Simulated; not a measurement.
# W2Cl8S2, PBE: a self-consistent calculation at fixed positions

Program: an electronic-structure code (development build), plane waves with its own PAW datasets. The cell is disordered. It was generated, and needn't be a real material.

## Input

Lengths are in Å, energies in eV and positions fractional. Keys for the starting density, mixing and convergence are left out.

```yaml
crystal:
  lattice:
    - [7.232012, 1.144902, -1.014854]
    - [-0.678061, 7.019986, 0.405266]
    - [0.877441, -0.822688, 5.985098]
  atoms:
    - { symbol: W, position: [0.774286, 0.801571, 0.176518] }
    - { symbol: W, position: [0.333476, 0.639642, 0.928948] }
    - { symbol: Cl, position: [0.477039, 0.567394, 0.421875] }
    - { symbol: Cl, position: [0.098317, 0.507761, 0.33153] }
    - { symbol: Cl, position: [0.764407, 0.337957, 0.086938] }
    - { symbol: Cl, position: [0.106563, 0.04876, 0.024934] }
    - { symbol: S, position: [0.797144, 0.498089, 0.677669] }
    - { symbol: S, position: [0.447969, 0.158061, 0.206318] }
    - { symbol: Cl, position: [0.503631, 0.249443, 0.667768] }
    - { symbol: Cl, position: [0.6289, 0.870353, 0.681707] }
    - { symbol: Cl, position: [0.958851, 0.166419, 0.443651] }
    - { symbol: Cl, position: [0.007375, 0.820865, 0.638118] }
kpoints:
  mp_grid: { grid: [3, 3, 3], shift: [0.5, 0.5, 0.5] }
magnetization:
  spin_polarized: false
scf:
  occupations: { method: fermi_dirac }
  lower_state_search: "off"
hamiltonian:
  pseudopotentials: { kind: paw }
  xc: pbe
basis:
  ecutwfc: 420
```

## Result

- Free energy: -31191.2669 eV per cell, -2599.2722 eV per atom (its zero depends on the PAW datasets)
- Energy extrapolated to zero smearing: -31190.8765 eV per cell
- Valence electrons: 96
- k-points at the start of the run: 14
- Spin: not polarised

Electrons near each atom are the smooth valence density's integral over a sphere (radii in Å: W 1.40, Cl 1.28, S 1.32). The spheres may overlap, only waves up to 11 Å⁻¹ are summed, and the values aren't ionic charges.

| Atom | Electrons |
|---|---|
| W 1 | 11.51 |
| W 2 | 11.54 |
| Cl 3 | 6.02 |
| Cl 4 | 6.02 |
| Cl 5 | 5.98 |
| Cl 6 | 5.98 |
| S 7 | 4.73 |
| S 8 | 4.73 |
| Cl 9 | 5.98 |
| Cl 10 | 6.02 |
| Cl 11 | 5.99 |
| Cl 12 | 6.01 |

Long-wave Fourier components of the smooth valence density, as its integral over the cell times exp(-iG·r), in electrons:

| h k l | d, Å | Re | Im |
|---|---|---|---|
| 1 0 0 | 7.382 | -1.57 | 8.54 |
| 0 1 0 | 7.026 | -5.23 | 10.5 |
| 0 0 1 | 6.079 | 2.69 | -4.63 |
| 1 1 0 | 5.224 | 5.88 | 5.55 |
| 1 -1 0 | 4.964 | 8.16 | 5.06 |
| 0 1 -1 | 4.819 | 5.47 | 5.27 |
| 1 0 -1 | 4.716 | -6.90 | 1.63 |
| 1 0 1 | 4.669 | 1.53 | -11.2 |
| 0 1 1 | 4.403 | -1.45 | 5.16 |
| 1 1 -1 | 4.117 | 5.40 | -11.4 |
| 1 -1 1 | 3.958 | 2.41 | -4.23 |
| 1 1 1 | 3.823 | 4.80 | 4.93 |
| 1 -1 -1 | 3.741 | -5.65 | 6.17 |
| 2 0 0 | 3.691 | 2.07 | 4.67 |

This state isn't known to be the ground state.
